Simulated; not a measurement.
# N3Cl3Sr6, PBE: a self-consistent calculation at fixed positions

Program: an electronic-structure code (development build), plane waves with its own PAW datasets. The cell is a slab in vacuum. It was generated, and needn't be a real material.

## Input

Lengths are in Å, energies in eV and positions fractional. Keys for the starting density, mixing and convergence are left out.

```yaml
crystal:
  lattice:
    - [6.756969, 0.0, 0.0]
    - [1.226706, -7.247593, 0.0]
    - [0.0, 0.0, 22.55597352]
  atoms:
    - { symbol: "N", position: [0.066138, 0.442741, 0.45013467] }
    - { symbol: "N", position: [0.595441, 0.380267, 0.53449494] }
    - { symbol: "N", position: [0.133973, 0.321057, 0.6194891] }
    - { symbol: Cl, position: [0.81245, 0.970636, 0.40595668] }
    - { symbol: Cl, position: [0.326695, 0.915, 0.49106744] }
    - { symbol: Cl, position: [0.856733, 0.855554, 0.57686236] }
    - { symbol: Sr, position: [0.189433, 0.688428, 0.3805109] }
    - { symbol: Sr, position: [0.712707, 0.633559, 0.46498776] }
    - { symbol: Sr, position: [0.235482, 0.565694, 0.55043557] }
    - { symbol: Sr, position: [0.438209, 0.258534, 0.4349787] }
    - { symbol: Sr, position: [0.957418, 0.203613, 0.52096258] }
    - { symbol: Sr, position: [0.485265, 0.133932, 0.60573696] }
kpoints:
  mp_grid: { grid: [3, 3, 1], shift: [0.5, 0.5, 0.0] }
magnetization:
  spin_polarized: false
scf:
  occupations: { method: fermi_dirac }
hamiltonian:
  pseudopotentials: { kind: paw }
  xc: pbe
basis:
  ecutwfc: 420
efield:
  axis: 3
  dipole_correction: true
  amplitude: -0.145
```

## Result

- Free energy: -25665.6697 eV per cell, -2138.8058 eV per atom (its zero depends on the PAW datasets)
- Energy extrapolated to zero smearing: -25665.4862 eV per cell
- Valence electrons: 96
- k-points at the start of the run: 5
- Spin: not polarised

Electrons near each atom are the smooth valence density's integral over a sphere (radii in Å: N 1.02, Cl 1.28, Sr 1.40). The spheres may overlap, only waves up to 11 Å⁻¹ are summed, and the values aren't ionic charges.

| Atom | Electrons |
|---|---|
| N 1 | 4.59 |
| N 2 | 4.59 |
| N 3 | 4.44 |
| Cl 4 | 6.22 |
| Cl 5 | 6.25 |
| Cl 6 | 6.22 |
| Sr 7 | 8.00 |
| Sr 8 | 8.07 |
| Sr 9 | 8.10 |
| Sr 10 | 8.06 |
| Sr 11 | 8.09 |
| Sr 12 | 8.04 |

Long-wave Fourier components of the smooth valence density, as the integral over the cell of the density times exp(-iG·r), in electrons:

| h k l | d, Å | Re | Im |
|---|---|---|---|
| 0 0 1 | 22.556 | -84.6 | -0.28 |
| 0 0 2 | 11.278 | 56.1 | 0.24 |
| 0 0 3 | 7.519 | -23.2 | -0.05 |
| 0 1 0 | 7.248 | -4.21 | -5.85 |
| 0 1 1 | 6.900 | 13.2 | 7.42 |
| 0 1 -1 | 6.900 | -4.26 | 3.46 |
| 1 0 0 | 6.662 | 1.51 | -6.91 |
| 1 0 1 | 6.389 | -0.84 | 3.33 |
| 1 0 -1 | 6.389 | -1.21 | 6.25 |
| 0 1 2 | 6.097 | -17.2 | -7.22 |
| 0 1 -2 | 6.097 | 6.75 | -1.37 |
| 1 0 2 | 5.736 | -0.75 | 1.65 |
| 1 0 -2 | 5.736 | 0.65 | -1.56 |
| 0 0 4 | 5.639 | -1.57 | 0.11 |

This state isn't known to be the ground state.
